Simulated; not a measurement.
# N2Ce2S4O2, PBE: a self-consistent calculation at fixed positions

Program: an electronic-structure code (development build), plane waves with its own PAW datasets. The cell is a known structure type with other elements put in, at an estimated volume. It was generated, and needn't be a real material.

## Input

Lengths are in Å, energies in eV and positions fractional. Keys for the starting density, mixing and convergence are left out.

```yaml
crystal:
  lattice:
    - [0.0, 0.0, 3.67074801]
    - [0.00962535, -7.88173943, 0.0]
    - [5.70884065, 0.0, 1.83537351]
  atoms:
    - { symbol: "N", position: [0.5, 0.5, 0.0] }
    - { symbol: "N", position: [0.0, 0.0, 0.0] }
    - { symbol: Ce, position: [0.26555, 0.79203, 0.4689] }
    - { symbol: Ce, position: [0.73445, 0.20797, 0.5311] }
    - { symbol: S, position: [0.5426, 0.8019, 0.9148] }
    - { symbol: S, position: [0.4574, 0.1981, 0.0852] }
    - { symbol: O, position: [0.8348, 0.9404, 0.3304] }
    - { symbol: O, position: [0.1652, 0.0596, 0.6696] }
    - { symbol: S, position: [0.865, 0.5299, 0.27] }
    - { symbol: S, position: [0.135, 0.4701, 0.73] }
kpoints:
  mp_grid: { grid: [5, 3, 3], shift: [0.5, 0.5, 0.0] }
magnetization:
  spin_polarized: true
scf:
  occupations: { method: fermi_dirac }
hamiltonian:
  pseudopotentials: { kind: paw }
  xc: pbe
basis:
  ecutwfc: 420
```

## Result

- Free energy: -18661.2584 eV per cell, -1866.1258 eV per atom (its zero depends on the PAW datasets)
- Energy extrapolated to zero smearing: -18661.0784 eV per cell
- Valence electrons: 70
- k-points at the start of the run: 23
- Spin: collinear
- Total spin moment of the cell: about 0.8 μB

Electrons near each atom are the smooth valence density's integral over a sphere (radii in Å: N 1.02, Ce 1.40, S 1.32, O 0.95). The spheres may overlap, only waves up to 11 Å⁻¹ are summed, and the values aren't ionic charges. The spin moments are the program's own, from other spheres that don't overlap.

| Atom | Electrons | Spin moment, μB |
|---|---|---|
| N 1 | 4.23 | 0.06 |
| N 2 | 4.20 | 0.05 |
| Ce 3 | 9.32 | 0.34 |
| Ce 4 | 9.32 | 0.34 |
| S 5 | 5.04 | -0.01 |
| S 6 | 5.04 | -0.01 |
| O 7 | 5.62 | -0.02 |
| O 8 | 5.62 | -0.02 |
| S 9 | 5.14 | -0.02 |
| S 10 | 5.14 | -0.02 |

Long-wave Fourier components of the smooth valence density, as its integral over the cell times exp(-iG·r), in electrons:

| h k l | d, Å | Re | Im |
|---|---|---|---|
| 0 1 0 | 7.882 | 8.95 | 0.00 |
| 0 0 1 | 5.709 | -6.90 | 0.00 |
| 0 1 1 | 4.626 | -1.57 | 0.00 |
| 0 1 -1 | 4.621 | -9.13 | 0.00 |
| 0 2 0 | 3.941 | 4.73 | 0.00 |
| 1 0 1 | 3.495 | 1.87 | 0.00 |
| 1 0 0 | 3.495 | 1.87 | 0.00 |
| 0 2 1 | 3.245 | 10.0 | 0.00 |
| 0 2 -1 | 3.241 | 4.70 | 0.00 |
| 1 1 1 | 3.195 | 0.85 | 0.00 |
| 1 -1 0 | 3.195 | 0.85 | 0.00 |
| 1 1 0 | 3.194 | 9.83 | 0.00 |
| 1 -1 1 | 3.194 | 9.83 | 0.00 |
| 0 0 2 | 2.854 | 6.92 | 0.00 |

This state isn't known to be the ground state. An open f shell has many self-consistent states, and a run often ends in a higher one.
